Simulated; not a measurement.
# Te2Ni2Lu7, r2SCAN: a self-consistent calculation at fixed positions

Program: an electronic-structure code (development build), plane waves with its own PAW datasets. The cell matches entry 4344165 of the Crystallography Open Database, at 0.982 times its volume per atom.

## Input

Lengths are in Å, energies in eV and positions fractional. Keys for the starting density, mixing and convergence are left out.

```yaml
crystal:
  lattice:
    - [-1.897031, 7.497867, 4.660198]
    - [3.794062, 0.0, 0.0]
    - [1.897031, 7.497867, -4.660198]
  atoms:
    - { symbol: Te, position: [0.3389, 0.3389, 0.6611] }
    - { symbol: Ni, position: [0.3048, 0.0684, 0.168] }
    - { symbol: Ni, position: [0.832, 0.0684, 0.6952] }
    - { symbol: Te, position: [0.7335, 0.2335, 0.2665] }
    - { symbol: Lu, position: [0.0855, 0.7312, 0.6231] }
    - { symbol: Lu, position: [0.3769, 0.7312, 0.9145] }
    - { symbol: Lu, position: [0.0, 0.0, 0.0] }
    - { symbol: Lu, position: [0.716, 0.5823, 0.5514] }
    - { symbol: Lu, position: [0.4486, 0.5823, 0.284] }
    - { symbol: Lu, position: [0.6907, 0.376, 0.9387] }
    - { symbol: Lu, position: [0.0613, 0.376, 0.3093] }
kpoints:
  mp_grid: { grid: [3, 5, 3], shift: [0.0, 0.0, 0.0] }
magnetization:
  spin_polarized: false
scf:
  occupations: { method: fermi_dirac }
  lower_state_search: "off"
hamiltonian:
  pseudopotentials: { kind: paw }
  xc: r2scan
basis:
  ecutwfc: 500
```

## Result

- Free energy: -128894.1180 eV per cell, -11717.6471 eV per atom (its zero depends on the PAW datasets)
- Energy extrapolated to zero smearing: -128893.9888 eV per cell
- Valence electrons: 243
- k-points at the start of the run: 16
- Spin: not polarised

Electrons near each atom are the smooth valence density's integral over a sphere (radii in Å: Te 1.40, Ni 1.38, Lu 1.40). The spheres may overlap, only waves up to 11 Å⁻¹ are summed, and the values aren't ionic charges.

| Atom | Electrons |
|---|---|
| Te 1 | 14.37 |
| Ni 2 | 17.71 |
| Ni 3 | 17.71 |
| Te 4 | 14.33 |
| Lu 5 | 22.84 |
| Lu 6 | 22.84 |
| Lu 7 | 22.76 |
| Lu 8 | 22.89 |
| Lu 9 | 22.89 |
| Lu 10 | 22.91 |
| Lu 11 | 22.91 |

Long-wave Fourier components of the smooth valence density, as its integral over the cell times exp(-iG·r), in electrons:

| h k l | d, Å | Re | Im |
|---|---|---|---|
| 0 0 1 | 7.916 | 6.23 | -1.01 |
| 1 0 0 | 7.916 | 6.23 | 1.01 |
| 1 0 1 | 7.498 | -30.7 | 0.00 |
| 1 0 -1 | 4.660 | 5.32 | -19.5 |
| 1 0 2 | 4.405 | 2.58 | 0.91 |
| 2 0 1 | 4.405 | 2.58 | -0.91 |
| 0 0 2 | 3.958 | -8.97 | -9.80 |
| 2 0 0 | 3.958 | -8.97 | 9.80 |
| 2 0 2 | 3.749 | -3.17 | 0.00 |
| 0 1 1 | 3.678 | 8.67 | 0.00 |
| 1 -1 0 | 3.678 | 8.67 | 0.00 |
| 0 1 0 | 3.514 | -22.6 | -2.53 |
| 1 -1 -1 | 3.514 | -22.6 | -2.53 |
| 0 1 2 | 3.182 | 9.99 | 0.51 |

This state isn't known to be the ground state.
